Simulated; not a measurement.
# IAs4O6K, PBEsol with spin-orbit coupling: a self-consistent calculation at fixed positions

Program: an electronic-structure code (development build), plane waves with its own PAW datasets. The cell matches entry 1528505 of the Crystallography Open Database, at 0.989 times its volume per atom.

## Input

Lengths are in Å, energies in eV and positions fractional. Keys for the starting density, mixing and convergence are left out.

```yaml
crystal:
  lattice:
    - [2.625013, 4.546653, 0.0]
    - [-2.625013, 4.546653, 0.0]
    - [0.0, 0.0, 9.122295]
  atoms:
    - { symbol: I, position: [0.0, 0.0, 0.0] }
    - { symbol: As, position: [0.3333, 0.3334, 0.215] }
    - { symbol: As, position: [0.6666, 0.6667, 0.215] }
    - { symbol: As, position: [0.3333, 0.3334, 0.785] }
    - { symbol: As, position: [0.6667, 0.6667, 0.785] }
    - { symbol: O, position: [0.5, 0.5, 0.323] }
    - { symbol: O, position: [0.5, 0.0, 0.323] }
    - { symbol: O, position: [0.0, 0.5, 0.323] }
    - { symbol: O, position: [0.0, 0.5, 0.677] }
    - { symbol: O, position: [0.5, 0.0, 0.677] }
    - { symbol: O, position: [0.5, 0.5, 0.677] }
    - { symbol: K, position: [0.0, 0.0, 0.5] }
kpoints:
  mp_grid: { grid: [4, 4, 2], shift: [0.0, 0.0, 0.0] }
magnetization:
  noncollinear: true
  spin_orbit: true
scf:
  occupations: { method: fermi_dirac }
hamiltonian:
  pseudopotentials: { kind: paw_fr }
  xc: pbesol
basis:
  ecutwfc: 420
```

## Result

- Free energy: -31569.3520 eV per cell, -2630.7793 eV per atom (its zero depends on the PAW datasets)
- Energy extrapolated to zero smearing: -31569.3520 eV per cell
- Valence electrons: 122
- k-points at the start of the run: 14
- Spin: spinor wavefunctions, with every site's spin moment under 0.01 μB

Electrons near each atom are the smooth valence density's integral over a sphere (radii in Å: I 1.40, As 1.40, O 0.95, K 1.40). The spheres may overlap, only waves up to 11 Å⁻¹ are summed, and the values aren't ionic charges.

| Atom | Electrons |
|---|---|
| I 1 | 15.10 |
| As 2 | 15.05 |
| As 3 | 15.05 |
| As 4 | 15.05 |
| As 5 | 15.05 |
| O 6 | 5.76 |
| O 7 | 5.76 |
| O 8 | 5.76 |
| O 9 | 5.76 |
| O 10 | 5.76 |
| O 11 | 5.76 |
| K 12 | 7.79 |

Long-wave Fourier components of the smooth valence density, as the integral over the cell of the density times exp(-iG·r), in electrons:

| h k l | d, Å | Re | Im |
|---|---|---|---|
| 0 0 1 | 9.122 | 4.55 | 0.00 |
| 0 0 2 | 4.561 | -42.7 | 0.00 |
| 0 1 0 | 4.547 | -14.9 | 0.01 |
| 1 1 0 | 4.547 | -14.9 | 0.00 |
| 1 0 0 | 4.547 | -14.9 | 0.00 |
| 0 1 1 | 4.069 | 5.64 | 0.00 |
| 0 1 -1 | 4.069 | 5.64 | 0.00 |
| 1 1 1 | 4.069 | 5.64 | -0.01 |
| 1 1 -1 | 4.069 | 5.64 | 0.01 |
| 1 0 1 | 4.069 | 5.64 | 0.01 |
| 1 0 -1 | 4.069 | 5.64 | -0.01 |
| 0 1 2 | 3.220 | 40.2 | -0.01 |
| 0 1 -2 | 3.220 | 40.2 | -0.01 |
| 1 0 2 | 3.220 | 40.2 | 0.01 |

This state isn't known to be the ground state.
